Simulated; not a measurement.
# TeCu, a composed functional: a self-consistent calculation at fixed positions

Program: an electronic-structure code (development build), plane waves with its own PAW datasets. The cell is a known structure type with other elements put in, at an estimated volume. It was generated, and needn't be a real material.

## Input

Lengths are in Å, energies in eV and positions fractional. Keys for the starting density, mixing and convergence are left out.

```yaml
crystal:
  lattice:
    - [0.0, 2.92673597, 2.92673597]
    - [2.92673597, 0.0, 2.92673597]
    - [2.92673597, 2.92673597, 0.0]
  atoms:
    - { symbol: Te, position: [0.5, 0.5, 0.5], spin: 0.0 }
    - { symbol: Cu, position: [0.0, 0.0, 0.0], spin: 1.0 }
kpoints:
  mp_grid: { grid: [3, 3, 3], shift: [0, 0, 0] }
magnetization:
  spin_polarized: true
scf:
  occupations: { method: methfessel_paxton, width: 0.221 }
hamiltonian:
  pseudopotentials: { kind: paw }
  xc:
    exchange: pbe
    correlation: pbe
    exx: [{ coeff: 0.154, omega: 0.508 }, { coeff: 0.056 }]
basis:
  ecutwfc: 420
```

## Result

The hybrid ran on the mesh above. Its free energy and density were then corrected to a 5×5×5 mesh, by adding the change that a PBE run showed between the two meshes.

- Free energy: -13606.7117 eV per cell, -6803.3559 eV per atom (its zero depends on the PAW datasets)
- Valence electrons: 35
- k-points at the start of the run: 4
- Spin: collinear
- Total spin moment of the cell: about -0.2 μB

Electrons near each atom are the smooth valence density's integral over a sphere (radii in Å: Te 1.40, Cu 1.40). The spheres may overlap, only waves up to 11 Å⁻¹ are summed, and the values aren't ionic charges. The spin moments are the program's own, from other spheres that don't overlap.

| Atom | Electrons | Spin moment, μB |
|---|---|---|
| Te 1 | 14.01 | -0.12 |
| Cu 2 | 18.17 | -0.04 |

Long-wave Fourier components of the smooth valence density, as the integral over the cell of the density times exp(-iG·r), in electrons:

| h k l | d, Å | Re | Im |
|---|---|---|---|
| 0 1 0 | 3.380 | 5.00 | 0.00 |
| 1 0 0 | 3.380 | 5.00 | 0.00 |
| 1 1 1 | 3.380 | 5.00 | 0.00 |
| 0 0 1 | 3.380 | 5.00 | 0.00 |
| 0 1 1 | 2.927 | 23.5 | 0.00 |
| 1 0 1 | 2.927 | 23.5 | 0.00 |
| 1 1 0 | 2.927 | 23.5 | 0.00 |
| 1 2 1 | 2.070 | 18.0 | 0.00 |
| 2 1 1 | 2.070 | 18.0 | 0.00 |
| 0 1 -1 | 2.070 | 18.0 | 0.00 |
| 1 0 -1 | 2.070 | 18.0 | 0.00 |
| 1 1 2 | 2.070 | 18.0 | 0.00 |
| 1 -1 0 | 2.070 | 18.0 | 0.00 |
| 0 1 2 | 1.765 | 5.30 | 0.00 |

This state isn't known to be the ground state. The atoms' spin moments are those before the correction to the finer mesh.
